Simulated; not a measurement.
# NaPb3, a composed functional: a self-consistent calculation at fixed positions

Program: an electronic-structure code (development build), plane waves with its own PAW datasets. The cell matches entry 1539524 of the Crystallography Open Database, at 1.035 times its volume per atom.

## Input

Lengths are in Å, energies in eV and positions fractional. Keys for the starting density, mixing and convergence are left out.

```yaml
crystal:
  lattice:
    - [4.940952, 0.0, 0.0]
    - [0.0, 4.940952, 0.0]
    - [0.0, 0.0, 4.940952]
  atoms:
    - { symbol: Na, position: [0.0, 0.0, 0.0] }
    - { symbol: Pb, position: [0.0, 0.5, 0.5] }
    - { symbol: Pb, position: [0.5, 0.0, 0.5] }
    - { symbol: Pb, position: [0.5, 0.5, 0.0] }
kpoints:
  mp_grid: { grid: [2, 2, 2], shift: [0, 0, 0] }
magnetization:
  spin_polarized: false
scf:
  occupations: { method: fermi_dirac, width: 0.0437 }
hamiltonian:
  pseudopotentials: { kind: paw }
  xc: { exchange: pbe, correlation: pbe, exx: { coeff: 0.082 } }
basis:
  ecutwfc: 420
```

## Result

The hybrid ran on the mesh above. Its free energy and density were then corrected to a 4×4×4 mesh, by adding the change that a PBE run showed between the two meshes.

- Free energy: -37206.6964 eV per cell, -9301.6741 eV per atom (its zero depends on the PAW datasets)
- Valence electrons: 51
- k-points at the start of the run: 4
- Spin: not polarised

Electrons near each atom are the smooth valence density's integral over a sphere (radii in Å: Na 1.40, Pb 1.40). The spheres may overlap, only waves up to 11 Å⁻¹ are summed, and the values aren't ionic charges.

| Atom | Electrons |
|---|---|
| Na 1 | 8.26 |
| Pb 2 | 11.96 |
| Pb 3 | 11.96 |
| Pb 4 | 11.96 |

Long-wave Fourier components of the smooth valence density, as its integral over the cell times exp(-iG·r), in electrons:

| h k l | d, Å | Re | Im |
|---|---|---|---|
| 0 0 1 | 4.941 | -3.07 | 0.00 |
| 0 1 0 | 4.941 | -3.07 | 0.00 |
| 1 0 0 | 4.941 | -3.07 | 0.00 |
| 0 1 1 | 3.494 | -1.57 | 0.00 |
| 0 1 -1 | 3.494 | -1.57 | 0.00 |
| 1 0 1 | 3.494 | -1.57 | 0.00 |
| 1 0 -1 | 3.494 | -1.57 | 0.00 |
| 1 1 0 | 3.494 | -1.57 | 0.00 |
| 1 -1 0 | 3.494 | -1.57 | 0.00 |
| 1 1 1 | 2.853 | 27.6 | 0.00 |
| 1 1 -1 | 2.853 | 27.6 | 0.00 |
| 1 -1 1 | 2.853 | 27.6 | 0.00 |
| 1 -1 -1 | 2.853 | 27.6 | 0.00 |
| 0 0 2 | 2.470 | 23.7 | 0.00 |

This state isn't known to be the ground state.
